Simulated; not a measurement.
# Au2Gd2, r2SCAN: a self-consistent calculation at fixed positions

Program: an electronic-structure code (development build), plane waves with its own PAW datasets. The cell matches entry 1510156 of the Crystallography Open Database, at 0.983 times its volume per atom.

## Input

Lengths are in Å, energies in eV and positions fractional. Keys for the starting density, mixing and convergence are left out.

```yaml
crystal:
  lattice:
    - [3.57280444, 3.57280444, 0.0]
    - [0.0, 3.57280444, 3.57280444]
    - [3.57280444, 0.0, 3.57280444]
  atoms:
    - { symbol: Au, position: [0.0, 0.0, 0.0] }
    - { symbol: Au, position: [0.5, 0.5, 0.5] }
    - { symbol: Gd, position: [0.25, 0.25, 0.25] }
    - { symbol: Gd, position: [0.75, 0.75, 0.75] }
kpoints:
  mp_grid: { grid: [4, 4, 4], shift: [0.0, 0.0, 0.0] }
magnetization:
  spin_polarized: true
scf:
  occupations: { method: fermi_dirac }
hamiltonian:
  pseudopotentials: { kind: paw }
  xc: r2scan
basis:
  ecutwfc: 500
```

## Result

- Free energy: -45022.8475 eV per cell, -11255.7119 eV per atom (its zero depends on the PAW datasets)
- Energy extrapolated to zero smearing: -45022.7954 eV per cell
- Valence electrons: 74
- k-points at the start of the run: 36 (the crystal's symmetry wasn't imposed)
- Spin: collinear
- Total spin moment of the cell: about 14.8 μB

Electrons near each atom are the smooth valence density's integral over a sphere (radii in Å: Au 1.40, Gd 1.40). The spheres may overlap, only waves up to 11 Å⁻¹ are summed, and the values aren't ionic charges. The spin moments are the program's own, from other spheres that don't overlap.

| Atom | Electrons | Spin moment, μB |
|---|---|---|
| Au 1 | 17.97 | 0.02 |
| Au 2 | 17.97 | 0.02 |
| Gd 3 | 15.71 | 7.16 |
| Gd 4 | 15.71 | 7.16 |

Long-wave Fourier components of the smooth valence density, as its integral over the cell times exp(-iG·r), in electrons:

| h k l | d, Å | Re | Im |
|---|---|---|---|
| 0 1 1 | 3.573 | 3.22 | 0.00 |
| 1 0 1 | 3.573 | 3.22 | 0.00 |
| 1 1 0 | 3.573 | 3.22 | 0.00 |
| 0 1 -1 | 2.526 | 37.1 | 0.00 |
| 1 0 -1 | 2.526 | 37.1 | 0.00 |
| 1 1 2 | 2.526 | 37.1 | 0.00 |
| 1 2 1 | 2.526 | 37.1 | 0.00 |
| 1 -1 0 | 2.526 | 37.1 | 0.00 |
| 2 1 1 | 2.526 | 37.1 | 0.00 |
| 0 0 2 | 2.063 | 0.88 | 0.00 |
| 0 2 0 | 2.063 | 0.88 | 0.00 |
| 2 0 0 | 2.063 | 0.88 | 0.00 |
| 2 2 2 | 2.063 | 0.88 | 0.00 |
| 0 2 2 | 1.786 | 22.0 | 0.00 |

This state isn't known to be the ground state.
